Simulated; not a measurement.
# Ni4Li2Sn2, PBE: a self-consistent calculation at fixed positions

Program: an electronic-structure code (development build), plane waves with its own PAW datasets. The cell is strained, with displaced atoms. It was generated, and needn't be a real material.

## Input

Lengths are in Å, energies in eV and positions fractional. Keys for the starting density, mixing and convergence are left out.

```yaml
crystal:
  lattice:
    - [-2.969803, 5.93929, 2.968924]
    - [2.96975, -0.000309, 2.969489]
    - [2.969427, 2.96945, 1.4e-05]
  atoms:
    - { symbol: Ni, position: [0.144707, 0.350022, 0.1946] }
    - { symbol: Ni, position: [0.665874, 0.833712, 0.22151] }
    - { symbol: Ni, position: [0.418095, 0.120512, 0.751451] }
    - { symbol: Ni, position: [0.869985, 0.595609, 0.772114] }
    - { symbol: Li, position: [0.257453, 0.745843, 0.546624] }
    - { symbol: Li, position: [0.769556, 0.303751, 0.415334] }
    - { symbol: Sn, position: [0.994293, 0.035431, 0.00186] }
    - { symbol: Sn, position: [0.455972, 0.463234, 0.042245] }
kpoints:
  mp_grid: { grid: [3, 5, 5], shift: [0.5, 0.0, 0.0] }
magnetization:
  spin_polarized: false
scf:
  occupations: { method: fermi_dirac }
  lower_state_search: "off"
hamiltonian:
  pseudopotentials: { kind: paw }
  xc: pbe
basis:
  ecutwfc: 420
```

## Result

- Free energy: -35816.0520 eV per cell, -4477.0065 eV per atom (its zero depends on the PAW datasets)
- Energy extrapolated to zero smearing: -35815.9789 eV per cell
- Valence electrons: 106
- k-points at the start of the run: 38
- Spin: not polarised

Electrons near each atom are the smooth valence density's integral over a sphere (radii in Å: Ni 1.38, Li 1.40, Sn 1.40). The spheres may overlap, only waves up to 11 Å⁻¹ are summed, and the values aren't ionic charges.

| Atom | Electrons |
|---|---|
| Ni 1 | 18.15 |
| Ni 2 | 17.77 |
| Ni 3 | 17.83 |
| Ni 4 | 17.74 |
| Li 5 | 3.30 |
| Li 6 | 3.50 |
| Sn 7 | 12.70 |
| Sn 8 | 12.81 |

Long-wave Fourier components of the smooth valence density, as its integral over the cell times exp(-iG·r), in electrons:

| h k l | d, Å | Re | Im |
|---|---|---|---|
| 1 0 0 | 6.858 | -0.62 | 2.33 |
| 0 1 0 | 3.581 | -3.47 | -5.11 |
| 1 0 1 | 3.581 | 2.82 | -4.17 |
| 0 1 1 | 3.581 | -1.25 | -3.03 |
| 1 -1 0 | 3.429 | 18.5 | 0.79 |
| 2 0 0 | 3.429 | 8.53 | 6.33 |
| 1 1 1 | 3.429 | 3.14 | 0.11 |
| 0 0 1 | 3.429 | 23.8 | -1.98 |
| 2 0 1 | 2.970 | -32.0 | 13.9 |
| 1 -1 -1 | 2.970 | -28.8 | 25.4 |
| 1 1 0 | 2.969 | -35.0 | 1.44 |
| 2 -1 0 | 2.725 | 4.75 | 6.90 |
| 2 1 1 | 2.725 | 4.86 | 2.14 |
| 1 0 -1 | 2.725 | 3.81 | 0.12 |

This state isn't known to be the ground state.
